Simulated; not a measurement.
# MnGa6Gd2, PBE: a self-consistent calculation at fixed positions

Program: an electronic-structure code (development build), plane waves with its own PAW datasets. The cell matches entry 1522449 of the Crystallography Open Database, at 0.998 times its volume per atom.

## Input

Lengths are in Å, energies in eV and positions fractional. Keys for the starting density, mixing and convergence are left out.

```yaml
crystal:
  lattice:
    - [0.0, 4.37555963, 4.37555963]
    - [4.37555963, 0.0, 4.37555963]
    - [4.37555963, 4.37555963, 0.0]
  atoms:
    - { symbol: Mn, position: [0.5, 0.5, 0.5] }
    - { symbol: Ga, position: [0.7812, 0.2188, 0.2188] }
    - { symbol: Ga, position: [0.2188, 0.7812, 0.2188] }
    - { symbol: Ga, position: [0.2188, 0.7812, 0.7812] }
    - { symbol: Ga, position: [0.7812, 0.2188, 0.7812] }
    - { symbol: Ga, position: [0.2188, 0.2188, 0.7812] }
    - { symbol: Ga, position: [0.7812, 0.7812, 0.2188] }
    - { symbol: Gd, position: [0.25, 0.25, 0.25] }
    - { symbol: Gd, position: [0.75, 0.75, 0.75] }
kpoints:
  mp_grid: { grid: [4, 4, 4], shift: [0.0, 0.0, 0.0] }
magnetization:
  spin_polarized: true
scf:
  occupations: { method: cold, width: 0.0152 }
hamiltonian:
  pseudopotentials: { kind: paw }
  xc: pbe
basis:
  ecutwfc: 420
```

## Result

- Free energy: -45266.0414 eV per cell, -5029.5602 eV per atom (its zero depends on the PAW datasets)
- Energy extrapolated to zero smearing: -45266.0415 eV per cell
- Valence electrons: 129
- k-points at the start of the run: 36 (the crystal's symmetry wasn't imposed)
- Spin: collinear
- Total spin moment of the cell: about 2.8 μB

Electrons near each atom are the smooth valence density's integral over a sphere (radii in Å: Mn 1.40, Ga 1.40, Gd 1.40). The spheres may overlap, only waves up to 11 Å⁻¹ are summed, and the values aren't ionic charges. The spin moments are the program's own, from other spheres that don't overlap.

| Atom | Electrons | Spin moment, μB |
|---|---|---|
| Mn 1 | 14.62 | 2.54 |
| Ga 2 | 12.19 | 0.00 |
| Ga 3 | 12.19 | 0.00 |
| Ga 4 | 12.19 | 0.00 |
| Ga 5 | 12.19 | 0.00 |
| Ga 6 | 12.19 | 0.00 |
| Ga 7 | 12.19 | 0.00 |
| Gd 8 | 15.78 | -6.93 |
| Gd 9 | 15.78 | 7.00 |

Long-wave Fourier components of the smooth valence density, as its integral over the cell times exp(-iG·r), in electrons:

| h k l | d, Å | Re | Im |
|---|---|---|---|
| 0 0 1 | 5.053 | 0.06 | 0.00 |
| 0 1 0 | 5.053 | 0.06 | 0.00 |
| 1 0 0 | 5.053 | 0.06 | 0.00 |
| 1 1 1 | 5.053 | 0.06 | 0.00 |
| 0 1 1 | 4.376 | 8.70 | 0.00 |
| 1 0 1 | 4.376 | 8.70 | 0.00 |
| 1 1 0 | 4.376 | 8.70 | 0.00 |
| 0 1 -1 | 3.094 | 16.2 | 0.00 |
| 1 0 -1 | 3.094 | 16.2 | 0.00 |
| 1 1 2 | 3.094 | 16.2 | 0.00 |
| 1 -1 0 | 3.094 | 16.2 | 0.00 |
| 1 2 1 | 3.094 | 16.2 | 0.00 |
| 2 1 1 | 3.094 | 16.2 | 0.00 |
| 0 1 2 | 2.639 | -12.3 | 0.01 |

A later search on this cell and these settings reached a state 1.7 meV per atom lower, so the state above isn't the ground state.
